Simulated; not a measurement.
# Li3Pt, r2SCAN: a self-consistent calculation at fixed positions

Program: an electronic-structure code (development build), plane waves with its own PAW datasets. The cell is a known structure type with other elements put in, at an estimated volume. It was generated, and needn't be a real material.

## Input

Lengths are in Å, energies in eV and positions fractional. Keys for the starting density, mixing and convergence are left out.

```yaml
crystal:
  lattice:
    - [0.0, 3.109548, 3.109548]
    - [3.109548, 0.0, 3.109548]
    - [3.109548, 3.109548, 0.0]
  atoms:
    - { symbol: Li, position: [0.25, 0.25, 0.25] }
    - { symbol: Li, position: [0.75, 0.75, 0.75] }
    - { symbol: Li, position: [0.5, 0.5, 0.5] }
    - { symbol: Pt, position: [0.0, 0.0, 0.0] }
kpoints:
  mp_grid: { grid: [5, 5, 5], shift: [0.0, 0.0, 0.0] }
magnetization:
  spin_polarized: false
scf:
  occupations: { method: fermi_dirac }
  lower_state_search: "off"
hamiltonian:
  pseudopotentials: { kind: paw }
  xc: r2scan
basis:
  ecutwfc: 500
```

## Result

- Free energy: -13153.7708 eV per cell, -3288.4427 eV per atom (its zero depends on the PAW datasets)
- Energy extrapolated to zero smearing: -13153.7502 eV per cell
- Valence electrons: 27
- k-points at the start of the run: 10
- Spin: not polarised

Electrons near each atom are the smooth valence density's integral over a sphere (radii in Å: Li 1.40, Pt 1.40). The spheres may overlap, only waves up to 11 Å⁻¹ are summed, and the values aren't ionic charges.

| Atom | Electrons |
|---|---|
| Li 1 | 2.86 |
| Li 2 | 2.86 |
| Li 3 | 2.59 |
| Pt 4 | 16.92 |

Long-wave Fourier components of the smooth valence density, as its integral over the cell times exp(-iG·r), in electrons:

| h k l | d, Å | Re | Im |
|---|---|---|---|
| 0 0 1 | 3.591 | 10.6 | 0.00 |
| 0 1 0 | 3.591 | 10.6 | 0.00 |
| 1 0 0 | 3.591 | 10.6 | 0.00 |
| 1 1 1 | 3.591 | 10.6 | 0.00 |
| 0 1 1 | 3.110 | 9.34 | 0.00 |
| 1 0 1 | 3.110 | 9.34 | 0.00 |
| 1 1 0 | 3.110 | 9.34 | 0.00 |
| 1 2 1 | 2.199 | 12.1 | 0.00 |
| 2 1 1 | 2.199 | 12.1 | 0.00 |
| 0 1 -1 | 2.199 | 12.1 | 0.00 |
| 1 0 -1 | 2.199 | 12.1 | 0.00 |
| 1 1 2 | 2.199 | 12.1 | 0.00 |
| 1 -1 0 | 2.199 | 12.1 | 0.00 |
| 0 1 2 | 1.875 | 4.20 | 0.00 |

This state isn't known to be the ground state.
